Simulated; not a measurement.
# SmGe, PBE: a self-consistent calculation at fixed positions

Program: an electronic-structure code (development build), plane waves with its own PAW datasets. The cell is a known structure type with other elements put in, then strained and with its atoms displaced. It was generated, and needn't be a real material.

## Input

Lengths are in Å, energies in eV and positions fractional. Keys for the starting density, mixing and convergence are left out.

```yaml
crystal:
  lattice:
    - [0.064292, 2.69335, 2.643011]
    - [2.787052, -0.144577, 2.85188]
    - [2.622593, 2.737761, 0.019882]
  atoms:
    - { symbol: Sm, position: [0.983176, 0.029135, 0.97676] }
    - { symbol: Ge, position: [0.44418, 0.477927, 0.524059] }
kpoints:
  mp_grid: { grid: [6, 5, 6], shift: [0.0, 0.5, 0.5] }
magnetization:
  spin_polarized: false
scf:
  occupations: { method: fermi_dirac }
  lower_state_search: "off"
hamiltonian:
  pseudopotentials: { kind: paw }
  xc: pbe
basis:
  ecutwfc: 420
```

## Result

- Free energy: -12535.2444 eV per cell, -6267.6222 eV per atom (its zero depends on the PAW datasets)
- Energy extrapolated to zero smearing: -12534.9206 eV per cell
- Valence electrons: 30
- k-points at the start of the run: 90
- Spin: not polarised

Electrons near each atom are the smooth valence density's integral over a sphere (radii in Å: Sm 1.40, Ge 1.40). The spheres may overlap, only waves up to 11 Å⁻¹ are summed, and the values aren't ionic charges.

| Atom | Electrons |
|---|---|
| Sm 1 | 14.01 |
| Ge 2 | 13.35 |

Long-wave Fourier components of the smooth valence density, as its integral over the cell times exp(-iG·r), in electrons:

| h k l | d, Å | Re | Im |
|---|---|---|---|
| 0 1 0 | 3.353 | -0.82 | -3.21 |
| 1 1 1 | 3.131 | -0.41 | -2.72 |
| 0 0 1 | 3.091 | -0.98 | 2.82 |
| 1 0 0 | 3.029 | -0.51 | -2.45 |
| 1 0 1 | 2.782 | 16.8 | 3.81 |
| 1 1 0 | 2.726 | 15.8 | 3.75 |
| 0 1 1 | 2.664 | 16.5 | -0.39 |
| 0 1 -1 | 2.014 | 11.8 | 0.43 |
| 1 2 1 | 1.989 | 11.3 | 2.72 |
| 1 -1 0 | 1.956 | 11.6 | 2.87 |
| 1 1 2 | 1.894 | 11.3 | 2.26 |
| 2 1 1 | 1.886 | 9.78 | 5.18 |
| 1 0 -1 | 1.831 | 10.2 | 3.06 |
| 1 -1 1 | 1.730 | -2.97 | 1.22 |

This state isn't known to be the ground state.
